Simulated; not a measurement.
# Cs4F8O2Te2, PBE: a self-consistent calculation at fixed positions

Program: an electronic-structure code (development build), plane waves with its own PAW datasets. The cell is a slab in vacuum. It was generated, and needn't be a real material.

## Input

Lengths are in Å, energies in eV and positions fractional. Keys for the starting density, mixing and convergence are left out.

```yaml
crystal:
  lattice:
    - [8.252073, 0.0, 0.0]
    - [-0.030245, 7.032102, 0.0]
    - [0.0, 0.0, 21.46598133]
  atoms:
    - { symbol: Cs, position: [0.0491, 0.729979, 0.51763856] }
    - { symbol: Cs, position: [0.270686, 0.23994, 0.48419966] }
    - { symbol: F, position: [0.250072, 0.944582, 0.39616348] }
    - { symbol: F, position: [0.05859, 0.423404, 0.60206717] }
    - { symbol: F, position: [0.890301, 0.037438, 0.45636358] }
    - { symbol: F, position: [0.426339, 0.537032, 0.5441747] }
    - { symbol: F, position: [0.063994, 0.021542, 0.60402463] }
    - { symbol: F, position: [0.246983, 0.547964, 0.39891786] }
    - { symbol: F, position: [0.424894, 0.932094, 0.54369437] }
    - { symbol: F, position: [0.879929, 0.433538, 0.45576652] }
    - { symbol: Cs, position: [0.583337, 0.752388, 0.43297818] }
    - { symbol: Cs, position: [0.72535, 0.229966, 0.56989965] }
    - { symbol: O, position: [0.700431, 0.720257, 0.5732217] }
    - { symbol: O, position: [0.617971, 0.239213, 0.42797326] }
    - { symbol: Te, position: [0.493755, 0.723388, 0.60356276] }
    - { symbol: Te, position: [0.822785, 0.248846, 0.39597538] }
kpoints:
  mp_grid: { grid: [2, 3, 1], shift: [0.0, 0.5, 0.0] }
magnetization:
  spin_polarized: false
scf:
  occupations: { method: fermi_dirac }
  lower_state_search: "off"
hamiltonian:
  pseudopotentials: { kind: paw }
  xc: pbe
efield:
  axis: 3
  dipole_correction: true
basis:
  ecutwfc: 420
```

## Result

- Free energy: -44244.6692 eV per cell, -2765.2918 eV per atom (its zero depends on the PAW datasets)
- Energy extrapolated to zero smearing: -44244.5018 eV per cell
- Valence electrons: 136
- k-points at the start of the run: 4
- Spin: not polarised

Electrons near each atom are the smooth valence density's integral over a sphere (radii in Å: Cs 1.40, F 0.96, O 0.95, Te 1.40). The spheres may overlap, only waves up to 11 Å⁻¹ are summed, and the values aren't ionic charges.

| Atom | Electrons |
|---|---|
| Cs 1 | 6.71 |
| Cs 2 | 6.71 |
| F 3 | 6.58 |
| F 4 | 6.58 |
| F 5 | 6.67 |
| F 6 | 6.73 |
| F 7 | 6.58 |
| F 8 | 6.58 |
| F 9 | 6.68 |
| F 10 | 6.74 |
| Cs 11 | 6.69 |
| Cs 12 | 6.68 |
| O 13 | 5.63 |
| O 14 | 5.63 |
| Te 15 | 14.49 |
| Te 16 | 14.51 |

Long-wave Fourier components of the smooth valence density, as its integral over the cell times exp(-iG·r), in electrons:

| h k l | d, Å | Re | Im |
|---|---|---|---|
| 0 0 1 | 21.466 | -118 | 0.29 |
| 0 0 2 | 10.733 | 72.7 | -0.43 |
| 1 0 0 | 8.252 | -4.05 | 6.31 |
| 1 0 1 | 7.702 | 7.75 | -12.0 |
| 1 0 -1 | 7.702 | -0.11 | 0.59 |
| 0 0 3 | 7.155 | -17.7 | 0.36 |
| 0 1 0 | 7.032 | -1.68 | 0.06 |
| 0 1 1 | 6.683 | -12.9 | -1.74 |
| 0 1 -1 | 6.683 | 15.8 | 1.54 |
| 1 0 2 | 6.542 | -9.90 | 14.8 |
| 1 0 -2 | 6.542 | 3.71 | -6.81 |
| 0 1 2 | 5.882 | 22.5 | 2.87 |
| 0 1 -2 | 5.882 | -24.3 | -2.55 |
| 1 0 3 | 5.406 | 9.92 | -14.0 |

This state isn't known to be the ground state.
